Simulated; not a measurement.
# La2Os4, PBE +U: a self-consistent calculation at fixed positions

Program: an electronic-structure code (development build), plane waves with its own PAW datasets. The cell is a slab in vacuum. It was generated, and needn't be a real material.

## Input

Lengths are in Å, energies in eV and positions fractional. Keys for the starting density, mixing and convergence are left out.

```yaml
crystal:
  lattice:
    - [5.374114, 0.0, 0.0]
    - [-2.687952, 4.655008, 0.0]
    - [0.0, 0.0, 11.823891]
  atoms:
    - { symbol: La, position: [0.937999, 0.069303, 0.068] }
    - { symbol: La, position: [0.608502, 0.400608, 0.158227] }
    - { symbol: Os, position: [0.591049, 0.913709, 0.300168] }
    - { symbol: Os, position: [0.110043, 0.895915, 0.29423] }
    - { symbol: Os, position: [0.251955, 0.700638, 0.106756] }
    - { symbol: Os, position: [0.102712, 0.405546, 0.302808] }
kpoints:
  mp_grid: { grid: [4, 4, 1], shift: [0.0, 0.0, 0.0] }
magnetization:
  spin_polarized: false
scf:
  occupations: { method: fermi_dirac, width: 0.0229 }
hamiltonian:
  pseudopotentials: { kind: paw }
  xc: pbe
  hubbard:
    projectors: all-electron-ortho-atomic
    sites: [{ species: Os, l: d, u_eff: 3.81 }]
basis:
  ecutwfc: 420
```

## Result

- Free energy: -58015.9732 eV per cell, -9669.3289 eV per atom (its zero depends on the PAW datasets)
- Energy extrapolated to zero smearing: -58015.9618 eV per cell
- Valence electrons: 86
- k-points at the start of the run: 10
- Spin: not polarised

Electrons near each atom are the smooth valence density's integral over a sphere (radii in Å: La 1.40, Os 1.40). The spheres may overlap, only waves up to 11 Å⁻¹ are summed, and the values aren't ionic charges.

| Atom | Electrons |
|---|---|
| La 1 | 8.34 |
| La 2 | 8.36 |
| Os 3 | 14.79 |
| Os 4 | 14.83 |
| Os 5 | 14.84 |
| Os 6 | 14.78 |

Eigenvalues of the Hubbard occupation matrices (for one spin):

- Os 3 5d: 0.56 0.65 0.68 0.75 0.86
- Os 4 5d: 0.58 0.66 0.67 0.75 0.85
- Os 5 5d: 0.45 0.61 0.83 0.83 0.84
- Os 6 5d: 0.61 0.65 0.67 0.70 0.87

Long-wave Fourier components of the smooth valence density, as its integral over the cell times exp(-iG·r), in electrons:

| h k l | d, Å | Re | Im |
|---|---|---|---|
| 0 0 1 | 11.824 | 12.7 | -66.4 |
| 0 0 2 | 5.912 | -28.4 | -3.54 |
| 0 1 0 | 4.655 | 6.90 | 12.2 |
| 1 -1 0 | 4.655 | -12.3 | 13.1 |
| 1 0 0 | 4.654 | 9.86 | -14.4 |
| 0 1 1 | 4.331 | 6.32 | -2.40 |
| 0 1 -1 | 4.331 | -12.4 | 8.22 |
| 1 -1 1 | 4.331 | 6.81 | 10.2 |
| 1 -1 -1 | 4.331 | -10.9 | -9.76 |
| 1 0 1 | 4.331 | -10.9 | -9.33 |
| 1 0 -1 | 4.331 | 11.2 | 3.84 |
| 0 0 3 | 3.941 | 17.8 | 3.64 |
| 0 1 2 | 3.657 | -1.15 | 4.80 |
| 0 1 -2 | 3.657 | -6.01 | -10.8 |

This state isn't known to be the ground state.
